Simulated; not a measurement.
# HgN2Cl2Sc3SnB, a composed functional: a self-consistent calculation at fixed positions

Program: an electronic-structure code (development build), plane waves with its own PAW datasets. The cell is a stack of two films. It was generated, and needn't be a real material.

## Input

Lengths are in Å, energies in eV and positions fractional. Keys for the starting density, mixing and convergence are left out.

```yaml
crystal:
  lattice:
    - [4.480713, 0.134535, 0.16462]
    - [-0.160748, -5.20436, -0.052107]
    - [0.406886, 0.107789, 10.508016]
  atoms:
    - { symbol: Hg, position: [0.471119, 0.017547, 0.273361] }
    - { symbol: "N", position: [0.549889, 0.679001, 0.426371] }
    - { symbol: "N", position: [0.55238, 0.16821, 0.140251] }
    - { symbol: Cl, position: [0.019035, 0.229947, 0.434545] }
    - { symbol: Cl, position: [0.089688, 0.728117, 0.12309] }
    - { symbol: Sc, position: [0.838387, 0.253979, 0.667281] }
    - { symbol: Sc, position: [0.330922, 0.75096, 0.677404] }
    - { symbol: Sc, position: [0.793675, 0.715958, 0.876279] }
    - { symbol: Sn, position: [0.22759, 0.268129, 0.85814] }
    - { symbol: B, position: [0.806181, 0.802914, 0.668066] }
kpoints:
  mp_grid: { grid: [4, 4, 2], shift: [0.0, 0.5, 0.0] }
magnetization:
  spin_polarized: false
scf:
  occupations: { method: gaussian, width: 0.0197 }
  lower_state_search: "off"
hamiltonian:
  pseudopotentials: { kind: paw }
  xc: { exchange: rpw86, correlation: lda }
basis:
  ecutwfc: 420
```

## Result

- Free energy: -29824.4535 eV per cell, -2982.4454 eV per atom (its zero depends on the PAW datasets)
- Energy extrapolated to zero smearing: -29824.4521 eV per cell
- Valence electrons: 94
- k-points at the start of the run: 16
- Spin: not polarised

Electrons near each atom are the smooth valence density's integral over a sphere (radii in Å: Hg 1.40, N 1.02, Cl 1.28, Sc 1.40, Sn 1.40, B 1.15). The spheres may overlap, only waves up to 11 Å⁻¹ are summed, and the values aren't ionic charges.

| Atom | Electrons |
|---|---|
| Hg 1 | 19.25 |
| N 2 | 4.25 |
| N 3 | 5.04 |
| Cl 4 | 6.19 |
| Cl 5 | 6.14 |
| Sc 6 | 9.57 |
| Sc 7 | 9.67 |
| Sc 8 | 9.46 |
| Sn 9 | 12.30 |
| B 10 | 2.80 |

Long-wave Fourier components of the smooth valence density, as its integral over the cell times exp(-iG·r), in electrons:

| h k l | d, Å | Re | Im |
|---|---|---|---|
| 0 0 1 | 10.485 | -0.81 | 6.05 |
| 0 0 2 | 5.242 | -23.8 | 5.82 |
| 0 1 0 | 5.197 | 14.1 | -2.16 |
| 0 1 -1 | 4.688 | -1.99 | 19.2 |
| 0 1 1 | 4.625 | -3.60 | -16.5 |
| 1 0 0 | 4.465 | -8.99 | -4.22 |
| 1 0 1 | 4.223 | 1.40 | 14.6 |
| 1 0 -1 | 4.002 | 5.30 | -21.3 |
| 0 1 -2 | 3.722 | -20.0 | 2.74 |
| 0 1 2 | 3.660 | -9.11 | 0.35 |
| 1 0 2 | 3.531 | 17.3 | 2.52 |
| 0 0 3 | 3.495 | 0.20 | 6.85 |
| 1 -1 0 | 3.491 | -10.5 | 3.06 |
| 1 -1 1 | 3.384 | -1.16 | 3.83 |

This state isn't known to be the ground state.
